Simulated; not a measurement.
# Hg2Cl2, PBE: a self-consistent calculation at fixed positions

Program: an electronic-structure code (development build), plane waves with its own PAW datasets. The cell is strained, with displaced atoms. It was generated, and needn't be a real material.

## Input

Lengths are in Å, energies in eV and positions fractional. Keys for the starting density, mixing and convergence are left out.

```yaml
crystal:
  lattice:
    - [-0.004381, 4.435529, -0.000988]
    - [4.439292, -0.004381, 0.030726]
    - [2.180054, 2.216776, -5.414062]
  atoms:
    - { symbol: Hg, position: [0.115788, 0.140394, 0.748469] }
    - { symbol: Hg, position: [0.879594, 0.88492, 0.218407] }
    - { symbol: Cl, position: [0.352084, 0.322972, 0.316157] }
    - { symbol: Cl, position: [0.659281, 0.666701, 0.677929] }
kpoints:
  mp_grid: { grid: [5, 4, 4], shift: [0.0, 0.5, 0.0] }
magnetization:
  spin_polarized: false
scf:
  occupations: { method: fermi_dirac }
  lower_state_search: "off"
hamiltonian:
  pseudopotentials: { kind: paw }
  xc: pbe
basis:
  ecutwfc: 420
```

## Result

- Free energy: -29787.9773 eV per cell, -7446.9943 eV per atom (its zero depends on the PAW datasets)
- Energy extrapolated to zero smearing: -29787.9773 eV per cell
- Valence electrons: 54
- k-points at the start of the run: 40
- Spin: not polarised

Electrons near each atom are the smooth valence density's integral over a sphere (radii in Å: Hg 1.40, Cl 1.28). The spheres may overlap, only waves up to 11 Å⁻¹ are summed, and the values aren't ionic charges.

| Atom | Electrons |
|---|---|
| Hg 1 | 18.59 |
| Hg 2 | 18.54 |
| Cl 3 | 6.23 |
| Cl 4 | 6.18 |

Long-wave Fourier components of the smooth valence density, as the integral over the cell of the density times exp(-iG·r), in electrons:

| h k l | d, Å | Re | Im |
|---|---|---|---|
| 0 0 1 | 5.428 | -1.50 | 0.27 |
| 0 1 0 | 4.129 | 16.7 | -1.82 |
| 1 0 1 | 4.107 | 17.6 | 2.75 |
| 1 0 0 | 4.106 | 17.0 | 0.53 |
| 0 1 1 | 4.089 | 18.0 | 0.28 |
| 1 -1 0 | 3.141 | 33.1 | 1.92 |
| 1 1 1 | 3.135 | 33.2 | 1.12 |
| 0 1 -1 | 2.824 | -8.62 | 2.90 |
| 1 0 2 | 2.805 | -7.26 | -3.09 |
| 1 0 -1 | 2.804 | -7.75 | 0.93 |
| 0 1 2 | 2.786 | -6.43 | -1.21 |
| 1 -1 1 | 2.731 | -2.29 | 0.34 |
| 1 1 0 | 2.726 | -2.06 | -0.03 |
| 0 0 2 | 2.714 | -25.8 | -4.78 |

This state isn't known to be the ground state.
